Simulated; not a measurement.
# W4Rh12, PBE: a self-consistent calculation at fixed positions

Program: an electronic-structure code (development build), plane waves with its own PAW datasets. The cell is a slab in vacuum. It was generated, and needn't be a real material.

## Input

Lengths are in Å, energies in eV and positions fractional. Keys for the starting density, mixing and convergence are left out.

```yaml
crystal:
  lattice:
    - [5.46005, 0.0, 0.0]
    - [-0.029024, -4.270122, 0.0]
    - [0.0, 0.0, 24.66745327]
  atoms:
    - { symbol: W, position: [0.028091, 0.283693, 0.44154417] }
    - { symbol: W, position: [0.552922, 0.304427, 0.62503205] }
    - { symbol: W, position: [0.507696, 0.774223, 0.38200936] }
    - { symbol: W, position: [0.023201, 0.797513, 0.56556665] }
    - { symbol: Rh, position: [0.524676, 0.260797, 0.44241448] }
    - { symbol: Rh, position: [0.048077, 0.294338, 0.62281941] }
    - { symbol: Rh, position: [0.773718, 0.775624, 0.47722498] }
    - { symbol: Rh, position: [0.300261, 0.802775, 0.65541639] }
    - { symbol: Rh, position: [0.250133, 0.246236, 0.34458361] }
    - { symbol: Rh, position: [0.776711, 0.26514, 0.53265035] }
    - { symbol: Rh, position: [0.001054, 0.746848, 0.37905223] }
    - { symbol: Rh, position: [0.556822, 0.799153, 0.5649636] }
    - { symbol: Rh, position: [0.748844, 0.253911, 0.35269749] }
    - { symbol: Rh, position: [0.286667, 0.271471, 0.53403434] }
    - { symbol: Rh, position: [0.270562, 0.774765, 0.46963692] }
    - { symbol: Rh, position: [0.797575, 0.808777, 0.65429793] }
kpoints:
  mp_grid: { grid: [4, 4, 1], shift: [0.0, 0.0, 0.0] }
magnetization:
  spin_polarized: false
scf:
  occupations: { method: fermi_dirac }
  lower_state_search: "off"
hamiltonian:
  pseudopotentials: { kind: paw }
  xc: pbe
efield:
  axis: 3
  dipole_correction: true
basis:
  ecutwfc: 420
```

## Result

- Free energy: -118369.4952 eV per cell, -7398.0934 eV per atom (its zero depends on the PAW datasets)
- Energy extrapolated to zero smearing: -118369.2675 eV per cell
- Valence electrons: 260
- k-points at the start of the run: 10
- Spin: not polarised

Electrons near each atom are the smooth valence density's integral over a sphere (radii in Å: W 1.40, Rh 1.40). The spheres may overlap, only waves up to 11 Å⁻¹ are summed, and the values aren't ionic charges.

| Atom | Electrons |
|---|---|
| W 1 | 12.68 |
| W 2 | 12.58 |
| W 3 | 12.56 |
| W 4 | 12.82 |
| Rh 5 | 16.79 |
| Rh 6 | 16.67 |
| Rh 7 | 16.84 |
| Rh 8 | 16.38 |
| Rh 9 | 16.28 |
| Rh 10 | 16.94 |
| Rh 11 | 16.57 |
| Rh 12 | 16.90 |
| Rh 13 | 16.48 |
| Rh 14 | 16.74 |
| Rh 15 | 16.78 |
| Rh 16 | 16.51 |

Long-wave Fourier components of the smooth valence density, as the integral over the cell of the density times exp(-iG·r), in electrons:

| h k l | d, Å | Re | Im |
|---|---|---|---|
| 0 0 1 | 24.668 | -206 | 3.72 |
| 0 0 2 | 12.334 | 83.6 | -4.17 |
| 0 0 3 | 8.223 | 22.9 | 1.54 |
| 0 0 4 | 6.167 | -54.2 | 0.96 |
| 1 0 0 | 5.460 | -0.09 | 3.72 |
| 1 0 1 | 5.331 | -0.10 | -4.62 |
| 1 0 -1 | 5.331 | 2.99 | -3.84 |
| 1 0 2 | 4.993 | -2.66 | 4.83 |
| 1 0 -2 | 4.993 | -6.57 | 4.49 |
| 0 0 5 | 4.934 | 17.9 | -0.78 |
| 1 0 3 | 4.548 | 5.64 | -2.65 |
| 1 0 -3 | 4.548 | 9.11 | -3.92 |
| 0 1 0 | 4.270 | 8.52 | -1.63 |
| 0 1 1 | 4.207 | -23.7 | 5.66 |

This state isn't known to be the ground state.
